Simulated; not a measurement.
# CoO2H, r2SCAN +U: a self-consistent calculation at fixed positions

Program: an electronic-structure code (development build), plane waves with its own PAW datasets. The cell is a crystal's, with a point defect. It was generated, and needn't be a real material.

## Input

Lengths are in Å, energies in eV and positions fractional. Keys for the starting density, mixing and convergence are left out.

```yaml
crystal:
  lattice:
    - [3.183356, -0.042988, -0.010934]
    - [-1.628907, 2.728296, -0.011132]
    - [-0.015969, -0.027992, 4.711497]
  atoms:
    - { symbol: Co, position: [0.018889, 0.023849, 0.99876], spin: 3.0 }
    - { symbol: O, position: [0.347794, 0.715466, 0.260977] }
    - { symbol: O, position: [0.700871, 0.34712, 0.768545] }
    - { symbol: H, position: [0.334716, 0.672761, 0.460122] }
kpoints:
  mp_grid: { grid: [7, 7, 4], shift: [0.0, 0.5, 0.5] }
magnetization:
  spin_polarized: true
scf:
  occupations: { method: fermi_dirac }
hamiltonian:
  pseudopotentials: { kind: paw }
  xc: r2scan
  hubbard:
    sites: [{ species: Co, l: d, u_eff: 6.55 }]
    projectors: all-electron-ortho-atomic
basis:
  ecutwfc: 500
```

## Result

- Free energy: -6281.0037 eV per cell, -1570.2509 eV per atom (its zero depends on the PAW datasets)
- Energy extrapolated to zero smearing: -6280.9809 eV per cell
- Valence electrons: 30
- k-points at the start of the run: 98
- Spin: collinear
- Total spin moment of the cell: about 2.0 μB

Electrons near each atom are the smooth valence density's integral over a sphere (radii in Å: Co 1.39, O 0.95, H 0.66). The spheres may overlap, only waves up to 11 Å⁻¹ are summed, and the values aren't ionic charges. The spin moments are the program's own, from other spheres that don't overlap.

| Atom | Electrons | Spin moment, μB |
|---|---|---|
| Co 1 | 16.14 | 2.58 |
| O 2 | 5.83 | -0.06 |
| O 3 | 5.50 | -0.58 |
| H 4 | 1.08 | 0.00 |

Eigenvalues of the Hubbard occupation matrices (spin up; spin down):

- Co 1 3d: 0.95 0.96 1.00 1.00 1.00; 0.02 0.08 0.09 1.00 1.00

Long-wave Fourier components of the smooth valence density, as the integral over the cell of the density times exp(-iG·r), in electrons:

| h k l | d, Å | Re | Im |
|---|---|---|---|
| 0 0 1 | 4.711 | 14.1 | -0.16 |
| 1 -1 0 | 2.777 | 6.19 | 0.53 |
| 1 0 0 | 2.711 | 7.74 | -1.21 |
| 0 1 0 | 2.706 | 8.09 | -0.69 |
| 1 -1 1 | 2.392 | 16.8 | -0.05 |
| 1 -1 -1 | 2.392 | 5.29 | -0.96 |
| 1 0 -1 | 2.362 | 17.5 | -1.53 |
| 0 1 -1 | 2.359 | 4.03 | -1.43 |
| 0 0 2 | 2.356 | 4.00 | 1.75 |
| 1 0 1 | 2.337 | 4.42 | 0.82 |
| 0 1 1 | 2.334 | 17.2 | -3.63 |
| 1 -1 2 | 1.796 | 11.9 | -0.04 |
| 1 -1 -2 | 1.796 | 11.8 | 1.02 |
| 1 0 -2 | 1.789 | 10.8 | -1.11 |

This state isn't known to be the ground state.
